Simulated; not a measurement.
# Ba2Ca4, r2SCAN: a self-consistent calculation at fixed positions

Program: an electronic-structure code (development build), plane waves with its own PAW datasets. The cell is a known structure type with other elements put in, at an estimated volume. It was generated, and needn't be a real material.

## Input

Lengths are in Å, energies in eV and positions fractional. Keys for the starting density, mixing and convergence are left out.

```yaml
crystal:
  lattice:
    - [2.966843, 5.138721, 0.0]
    - [-2.966843, 5.138721, 0.0]
    - [0.0, 0.0, 7.726614]
  atoms:
    - { symbol: Ba, position: [0.3333, 0.3334, 0.276] }
    - { symbol: Ba, position: [0.6666, 0.6667, 0.776] }
    - { symbol: Ca, position: [0.0, 0.0, 0.028] }
    - { symbol: Ca, position: [0.0, 0.0, 0.528] }
    - { symbol: Ca, position: [0.3333, 0.3334, 0.796] }
    - { symbol: Ca, position: [0.6666, 0.6667, 0.296] }
kpoints:
  mp_grid: { grid: [4, 4, 3], shift: [0.0, 0.0, 0.0] }
magnetization:
  spin_polarized: false
scf:
  occupations: { method: fermi_dirac }
  lower_state_search: "off"
hamiltonian:
  pseudopotentials: { kind: paw }
  xc: r2scan
basis:
  ecutwfc: 500
```

## Result

- Free energy: -19214.3412 eV per cell, -3202.3902 eV per atom (its zero depends on the PAW datasets)
- Energy extrapolated to zero smearing: -19214.1706 eV per cell
- Valence electrons: 60
- k-points at the start of the run: 17
- Spin: not polarised

Electrons near each atom are the smooth valence density's integral over a sphere (radii in Å: Ba 1.40, Ca 1.40). The spheres may overlap, only waves up to 11 Å⁻¹ are summed, and the values aren't ionic charges.

| Atom | Electrons |
|---|---|
| Ba 1 | 7.43 |
| Ba 2 | 7.43 |
| Ca 3 | 8.35 |
| Ca 4 | 8.35 |
| Ca 5 | 8.42 |
| Ca 6 | 8.42 |

Long-wave Fourier components of the smooth valence density, as its integral over the cell times exp(-iG·r), in electrons:

| h k l | d, Å | Re | Im |
|---|---|---|---|
| 0 1 0 | 5.139 | 1.20 | 0.00 |
| 1 0 0 | 5.139 | 1.20 | 0.00 |
| 1 1 0 | 5.139 | 1.21 | 0.00 |
| 0 1 1 | 4.279 | 2.27 | -1.90 |
| 0 1 -1 | 4.279 | -2.27 | -1.90 |
| 1 0 1 | 4.279 | 2.27 | -1.90 |
| 1 0 -1 | 4.279 | -2.27 | -1.90 |
| 1 1 1 | 4.279 | -2.27 | 1.90 |
| 1 1 -1 | 4.279 | 2.27 | 1.90 |
| 0 0 2 | 3.863 | -7.79 | 5.77 |
| 0 1 2 | 3.088 | 18.6 | -8.10 |
| 0 1 -2 | 3.088 | 18.6 | 8.09 |
| 1 0 2 | 3.088 | 18.6 | -8.09 |
| 1 0 -2 | 3.088 | 18.6 | 8.10 |

This state isn't known to be the ground state.
